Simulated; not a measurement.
# IPEu2, PBE: a self-consistent calculation at fixed positions

Program: an electronic-structure code (development build), plane waves with its own PAW datasets. The cell matches entry 1530045 of the Crystallography Open Database, at 1.019 times its volume per atom.

## Input

Lengths are in Å, energies in eV and positions fractional. Keys for the starting density, mixing and convergence are left out.

```yaml
crystal:
  lattice:
    - [2.236273, 3.873336, 0.0]
    - [-2.236273, 3.873336, 0.0]
    - [0.0, -2.582224, 7.756442]
  atoms:
    - { symbol: I, position: [0.0, 0.0, 0.0] }
    - { symbol: P, position: [0.5, 0.5, 0.5] }
    - { symbol: Eu, position: [0.23266, 0.23266, 0.69798] }
    - { symbol: Eu, position: [0.76734, 0.76734, 0.30202] }
kpoints:
  mp_grid: { grid: [5, 5, 3], shift: [0.0, 0.0, 0.5] }
magnetization:
  spin_polarized: false
scf:
  occupations: { method: fermi_dirac }
  lower_state_search: "off"
hamiltonian:
  pseudopotentials: { kind: paw }
  xc: pbe
basis:
  ecutwfc: 420
```

## Result

- Free energy: -25793.5761 eV per cell, -6448.3940 eV per atom (its zero depends on the PAW datasets)
- Energy extrapolated to zero smearing: -25792.6659 eV per cell
- Valence electrons: 56
- k-points at the start of the run: 24
- Spin: not polarised

Electrons near each atom are the smooth valence density's integral over a sphere (radii in Å: I 1.40, P 1.39, Eu 1.40). The spheres may overlap, only waves up to 11 Å⁻¹ are summed, and the values aren't ionic charges.

| Atom | Electrons |
|---|---|
| I 1 | 15.11 |
| P 2 | 4.45 |
| Eu 3 | 14.71 |
| Eu 4 | 14.71 |

Long-wave Fourier components of the smooth valence density, as its integral over the cell times exp(-iG·r), in electrons:

| h k l | d, Å | Re | Im |
|---|---|---|---|
| 0 0 1 | 7.756 | 1.20 | 0.00 |
| 0 0 2 | 3.878 | -3.40 | 0.00 |
| 1 0 0 | 3.821 | 11.8 | 0.00 |
| 0 1 0 | 3.821 | 11.8 | 0.00 |
| 1 1 -1 | 3.821 | 11.8 | 0.00 |
| 0 1 -1 | 3.675 | -7.54 | 0.00 |
| 1 0 -1 | 3.675 | -7.54 | 0.00 |
| 1 1 0 | 3.675 | -7.54 | 0.00 |
| 1 0 1 | 3.224 | 31.4 | 0.00 |
| 0 1 1 | 3.224 | 31.4 | 0.00 |
| 1 1 -2 | 3.224 | 31.4 | 0.00 |
| 1 0 -2 | 2.977 | 18.2 | 0.00 |
| 0 1 -2 | 2.977 | 18.2 | 0.00 |
| 1 1 1 | 2.977 | 18.2 | 0.00 |

This state isn't known to be the ground state.
